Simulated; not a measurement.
# V2O4, PBE +U: a self-consistent calculation at fixed positions

Program: an electronic-structure code (development build), plane waves with its own PAW datasets. The cell is a known structure type with other elements put in, at an estimated volume. It was generated, and needn't be a real material.

## Input

Lengths are in Å, energies in eV and positions fractional. Keys for the starting density, mixing and convergence are left out.

```yaml
crystal:
  lattice:
    - [4.55258673, 0.0, 0.0]
    - [0.0, 4.55258673, 0.0]
    - [0.0, 0.0, 2.99265052]
  atoms:
    - { symbol: V, position: [0.0, 0.0, 0.0], spin: 1.0 }
    - { symbol: V, position: [0.5, 0.5, 0.5], spin: 1.0 }
    - { symbol: O, position: [0.304, 0.304, 0.0] }
    - { symbol: O, position: [0.696, 0.696, 0.0] }
    - { symbol: O, position: [0.804, 0.196, 0.5] }
    - { symbol: O, position: [0.196, 0.804, 0.5] }
kpoints:
  mp_grid: { grid: [4, 4, 6], shift: [0.5, 0.5, 0.0] }
magnetization:
  spin_polarized: true
scf:
  occupations: { method: fermi_dirac }
hamiltonian:
  pseudopotentials: { kind: paw }
  xc: pbe
  hubbard:
    projectors: all-electron-ortho-atomic
    sites: [{ species: V, l: d, u_eff: 2.34 }]
basis:
  ecutwfc: 420
```

## Result

- Free energy: -8094.3746 eV per cell, -1349.0624 eV per atom (its zero depends on the PAW datasets)
- Energy extrapolated to zero smearing: -8094.3698 eV per cell
- Valence electrons: 50
- k-points at the start of the run: 12
- Spin: collinear
- Total spin moment of the cell: about 2.0 μB

Electrons near each atom are the smooth valence density's integral over a sphere (radii in Å: V 1.40, O 0.95). The spheres may overlap, only waves up to 11 Å⁻¹ are summed, and the values aren't ionic charges. The spin moments are the program's own, from other spheres that don't overlap.

| Atom | Electrons | Spin moment, μB |
|---|---|---|
| V 1 | 13.02 | 0.88 |
| V 2 | 13.02 | 0.88 |
| O 3 | 5.73 | -0.06 |
| O 4 | 5.73 | -0.06 |
| O 5 | 5.73 | -0.06 |
| O 6 | 5.73 | -0.06 |

Long-wave Fourier components of the smooth valence density, as its integral over the cell times exp(-iG·r), in electrons:

| h k l | d, Å | Re | Im |
|---|---|---|---|
| 1 1 0 | 3.219 | 19.1 | 0.00 |
| 1 -1 0 | 3.219 | 19.1 | 0.00 |
| 0 1 1 | 2.501 | 8.90 | 0.00 |
| 0 1 -1 | 2.501 | 8.90 | 0.00 |
| 1 0 1 | 2.501 | 8.90 | 0.00 |
| 1 0 -1 | 2.501 | 8.90 | 0.00 |
| 0 2 0 | 2.276 | 2.01 | 0.00 |
| 2 0 0 | 2.276 | 2.01 | 0.00 |
| 1 1 1 | 2.192 | -12.0 | 0.00 |
| 1 1 -1 | 2.192 | -12.0 | 0.00 |
| 1 -1 1 | 2.192 | 12.0 | 0.00 |
| 1 -1 -1 | 2.192 | 12.0 | 0.00 |
| 1 2 0 | 2.036 | 7.51 | 0.00 |
| 1 -2 0 | 2.036 | -7.51 | 0.00 |

This state isn't known to be the ground state.
